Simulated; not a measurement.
# Lu16Zn16, a composed functional: a self-consistent calculation at fixed positions

Program: an electronic-structure code (development build), plane waves with its own PAW datasets. The cell is a slab in vacuum. It was generated, and needn't be a real material.

## Input

Lengths are in Å, energies in eV and positions fractional. Keys for the starting density, mixing and convergence are left out.

```yaml
crystal:
  lattice:
    - [3.410326, 0.0, 0.0]
    - [0.013388, -3.411199, 0.0]
    - [0.0, 0.0, 64.678207]
  atoms:
    - { symbol: Lu, position: [0.921202, 0.986738, 0.042098] }
    - { symbol: Lu, position: [0.954545, 0.955713, 0.090384] }
    - { symbol: Lu, position: [0.966219, 0.989646, 0.144678] }
    - { symbol: Lu, position: [0.015469, 0.969283, 0.199454] }
    - { symbol: Lu, position: [0.904534, 0.965483, 0.249039] }
    - { symbol: Lu, position: [0.900607, 0.021322, 0.30163] }
    - { symbol: Lu, position: [0.912001, 0.929179, 0.353328] }
    - { symbol: Lu, position: [0.921717, 0.955681, 0.404701] }
    - { symbol: Lu, position: [0.906752, 0.946315, 0.458275] }
    - { symbol: Lu, position: [0.928161, 0.924636, 0.511543] }
    - { symbol: Lu, position: [0.887395, 0.899608, 0.56024] }
    - { symbol: Lu, position: [0.889001, 0.925544, 0.6181] }
    - { symbol: Lu, position: [0.880939, 0.87123, 0.668087] }
    - { symbol: Lu, position: [0.849526, 0.87966, 0.72328] }
    - { symbol: Lu, position: [0.881298, 0.863918, 0.769715] }
    - { symbol: Lu, position: [0.884507, 0.855989, 0.825115] }
    - { symbol: Zn, position: [0.546418, 0.505661, 0.015993] }
    - { symbol: Zn, position: [0.456848, 0.442197, 0.067447] }
    - { symbol: Zn, position: [0.415315, 0.443065, 0.114572] }
    - { symbol: Zn, position: [0.493749, 0.490793, 0.17165] }
    - { symbol: Zn, position: [0.480646, 0.419543, 0.222179] }
    - { symbol: Zn, position: [0.532585, 0.420516, 0.272093] }
    - { symbol: Zn, position: [0.435677, 0.356137, 0.330117] }
    - { symbol: Zn, position: [0.412107, 0.407227, 0.376674] }
    - { symbol: Zn, position: [0.390539, 0.42896, 0.430673] }
    - { symbol: Zn, position: [0.40976, 0.414497, 0.483362] }
    - { symbol: Zn, position: [0.412028, 0.372947, 0.539168] }
    - { symbol: Zn, position: [0.386037, 0.473835, 0.587213] }
    - { symbol: Zn, position: [0.327623, 0.375505, 0.639646] }
    - { symbol: Zn, position: [0.361115, 0.379961, 0.695704] }
    - { symbol: Zn, position: [0.419423, 0.45905, 0.747769] }
    - { symbol: Zn, position: [0.383045, 0.378101, 0.799428] }
kpoints:
  mp_grid: { grid: [5, 5, 1], shift: [0.0, 0.0, 0.0] }
magnetization:
  spin_polarized: false
scf:
  occupations: { method: fermi_dirac }
  lower_state_search: "off"
hamiltonian:
  pseudopotentials: { kind: paw }
  xc: { exchange: r2scan, correlation: pbesol }
basis:
  ecutwfc: 500
```

## Result

- Free energy: -289380.8280 eV per cell, -9043.1509 eV per atom (its zero depends on the PAW datasets)
- Energy extrapolated to zero smearing: -289380.4617 eV per cell
- Valence electrons: 592
- k-points at the start of the run: 13
- Spin: not polarised

Electrons near each atom are the smooth valence density's integral over a sphere (radii in Å: Lu 1.40, Zn 1.40). The spheres may overlap, only waves up to 11 Å⁻¹ are summed, and the values aren't ionic charges.

| Atom | Electrons |
|---|---|
| Lu 1 | 22.98 |
| Lu 2 | 22.98 |
| Lu 3 | 22.83 |
| Lu 4 | 22.96 |
| Lu 5 | 23.04 |
| Lu 6 | 22.92 |
| Lu 7 | 23.01 |
| Lu 8 | 22.87 |
| Lu 9 | 22.87 |
| Lu 10 | 22.86 |
| Lu 11 | 22.99 |
| Lu 12 | 22.95 |
| Lu 13 | 22.85 |
| Lu 14 | 22.97 |
| Lu 15 | 23.04 |
| Lu 16 | 22.75 |
| Zn 17 | 11.09 |
| Zn 18 | 11.53 |
| Zn 19 | 11.39 |
| Zn 20 | 11.36 |
| Zn 21 | 11.54 |
| Zn 22 | 11.56 |
| Zn 23 | 11.53 |
| Zn 24 | 11.46 |
| Zn 25 | 11.39 |
| Zn 26 | 11.41 |
| Zn 27 | 11.56 |
| Zn 28 | 11.28 |
| Zn 29 | 11.54 |
| Zn 30 | 11.34 |
| Zn 31 | 11.66 |
| Zn 32 | 11.34 |

Long-wave Fourier components of the smooth valence density, as its integral over the cell times exp(-iG·r), in electrons:

| h k l | d, Å | Re | Im |
|---|---|---|---|
| 0 0 1 | 64.678 | -97.1 | -51.6 |
| 0 0 2 | 32.339 | -57.2 | -77.7 |
| 0 0 3 | 21.559 | -9.49 | -76.8 |
| 0 0 4 | 16.170 | 19.8 | -51.8 |
| 0 0 5 | 12.936 | 16.2 | -16.6 |
| 0 0 6 | 10.780 | -6.13 | -11.1 |
| 0 0 7 | 9.240 | -26.8 | -1.47 |
| 0 0 8 | 8.085 | -14.7 | -9.29 |
| 0 0 9 | 7.186 | -8.93 | -9.84 |
| 0 0 10 | 6.468 | -21.0 | -25.7 |
| 0 0 11 | 5.880 | 20.3 | -15.1 |
| 0 0 12 | 5.390 | 2.60 | 7.30 |
| 0 0 13 | 4.975 | -2.06 | 3.71 |
| 0 0 14 | 4.620 | -19.9 | 8.24 |

This state isn't known to be the ground state.
